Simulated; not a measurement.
# Cu3Dy3, r2SCAN: a self-consistent calculation at fixed positions

Program: an electronic-structure code (development build), plane waves with its own PAW datasets. The cell is a slab in vacuum. It was generated, and needn't be a real material.

## Input

Lengths are in Å, energies in eV and positions fractional. Keys for the starting density, mixing and convergence are left out.

```yaml
crystal:
  lattice:
    - [3.445082, 0.0, 0.0]
    - [-0.056412, -3.432939, 0.0]
    - [0.0, 0.0, 18.623657]
  atoms:
    - { symbol: Cu, position: [0.920588, 0.020857, 0.128162] }
    - { symbol: Cu, position: [0.987779, 0.042514, 0.323723] }
    - { symbol: Cu, position: [0.972631, 0.000522, 0.497354] }
    - { symbol: Dy, position: [0.529969, 0.583864, 0.04177] }
    - { symbol: Dy, position: [0.550001, 0.530902, 0.221119] }
    - { symbol: Dy, position: [0.404578, 0.501752, 0.405809] }
kpoints:
  mp_grid: { grid: [5, 5, 1], shift: [0.0, 0.5, 0.0] }
magnetization:
  spin_polarized: false
scf:
  occupations: { method: fermi_dirac, width: 0.0238 }
  lower_state_search: standard
hamiltonian:
  pseudopotentials: { kind: paw }
  xc: r2scan
basis:
  ecutwfc: 500
```

## Result

- Free energy: -51732.2440 eV per cell, -8622.0407 eV per atom (its zero depends on the PAW datasets)
- Energy extrapolated to zero smearing: -51732.1934 eV per cell
- Valence electrons: 117
- k-points at the start of the run: 13
- Spin: not polarised

Electrons near each atom are the smooth valence density's integral over a sphere (radii in Å: Cu 1.40, Dy 1.40). The spheres may overlap, only waves up to 11 Å⁻¹ are summed, and the values aren't ionic charges.

| Atom | Electrons |
|---|---|
| Cu 1 | 18.65 |
| Cu 2 | 18.55 |
| Cu 3 | 18.23 |
| Dy 4 | 17.90 |
| Dy 5 | 17.89 |
| Dy 6 | 17.92 |

Long-wave Fourier components of the smooth valence density, as its integral over the cell times exp(-iG·r), in electrons:

| h k l | d, Å | Re | Im |
|---|---|---|---|
| 0 0 1 | 18.624 | -8.01 | -66.2 |
| 0 0 2 | 9.312 | 12.3 | -1.83 |
| 0 0 3 | 6.208 | -6.72 | -24.2 |
| 0 0 4 | 4.656 | 3.61 | -5.94 |
| 0 0 5 | 3.725 | -8.42 | -3.86 |
| 1 0 0 | 3.445 | 6.27 | 10.3 |
| 0 1 0 | 3.433 | 6.58 | 3.52 |
| 1 0 1 | 3.387 | -11.5 | 10.4 |
| 1 0 -1 | 3.387 | -25.4 | 12.7 |
| 0 1 1 | 3.376 | -14.4 | 6.69 |
| 0 1 -1 | 3.376 | -13.2 | 8.10 |
| 1 0 2 | 3.231 | 17.6 | -2.64 |
| 1 0 -2 | 3.231 | -14.1 | -3.21 |
| 0 1 2 | 3.221 | 8.39 | 1.19 |

This state isn't known to be the ground state.
